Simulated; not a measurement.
# Yb4In2Ge4, PBE: a self-consistent calculation at fixed positions

Program: an electronic-structure code (development build), plane waves with its own PAW datasets. The cell matches entry 4000654 of the Crystallography Open Database, at 0.961 times its volume per atom.

## Input

Lengths are in Å, energies in eV and positions fractional. Keys for the starting density, mixing and convergence are left out.

```yaml
crystal:
  lattice:
    - [7.10386689, 0.0, 0.0]
    - [0.0, 7.10386689, 0.0]
    - [0.0, 0.0, 4.24603705]
  atoms:
    - { symbol: Yb, position: [0.17477, 0.67477, 0.5] }
    - { symbol: Yb, position: [0.32523, 0.17477, 0.5] }
    - { symbol: Yb, position: [0.82523, 0.32523, 0.5] }
    - { symbol: Yb, position: [0.67477, 0.82523, 0.5] }
    - { symbol: In, position: [0.0, 0.0, 0.0] }
    - { symbol: In, position: [0.5, 0.5, 0.0] }
    - { symbol: Ge, position: [0.377, 0.877, 0.0] }
    - { symbol: Ge, position: [0.123, 0.377, 0.0] }
    - { symbol: Ge, position: [0.623, 0.123, 0.0] }
    - { symbol: Ge, position: [0.877, 0.623, 0.0] }
kpoints:
  mp_grid: { grid: [3, 3, 4], shift: [0.5, 0.5, 0.5] }
magnetization:
  spin_polarized: false
scf:
  occupations: { method: fermi_dirac }
hamiltonian:
  pseudopotentials: { kind: paw }
  xc: pbe
basis:
  ecutwfc: 420
```

## Result

- Free energy: -83561.6029 eV per cell, -8356.1603 eV per atom (its zero depends on the PAW datasets)
- Energy extrapolated to zero smearing: -83561.4063 eV per cell
- Valence electrons: 178
- k-points at the start of the run: 6
- Spin: not polarised

Electrons near each atom are the smooth valence density's integral over a sphere (radii in Å: Yb 1.40, In 1.40, Ge 1.40). The spheres may overlap, only waves up to 11 Å⁻¹ are summed, and the values aren't ionic charges.

| Atom | Electrons |
|---|---|
| Yb 1 | 22.12 |
| Yb 2 | 22.12 |
| Yb 3 | 22.12 |
| Yb 4 | 22.12 |
| In 5 | 11.51 |
| In 6 | 11.51 |
| Ge 7 | 13.15 |
| Ge 8 | 13.15 |
| Ge 9 | 13.15 |
| Ge 10 | 13.15 |

Long-wave Fourier components of the smooth valence density, as its integral over the cell times exp(-iG·r), in electrons:

| h k l | d, Å | Re | Im |
|---|---|---|---|
| 1 1 0 | 5.023 | -20.8 | 0.00 |
| 1 -1 0 | 5.023 | -20.8 | 0.00 |
| 0 0 1 | 4.246 | -12.8 | 0.00 |
| 0 2 0 | 3.552 | -23.7 | 0.00 |
| 2 0 0 | 3.552 | -23.7 | 0.00 |
| 1 1 1 | 3.243 | 9.62 | 0.00 |
| 1 1 -1 | 3.243 | 9.62 | 0.00 |
| 1 -1 1 | 3.243 | 9.62 | 0.00 |
| 1 -1 -1 | 3.243 | 9.62 | 0.00 |
| 1 2 0 | 3.177 | -20.8 | 0.00 |
| 1 -2 0 | 3.177 | 20.8 | 0.00 |
| 2 1 0 | 3.177 | 20.8 | 0.00 |
| 2 -1 0 | 3.177 | -20.8 | 0.00 |
| 0 2 1 | 2.724 | 50.8 | 0.00 |

This state isn't known to be the ground state.
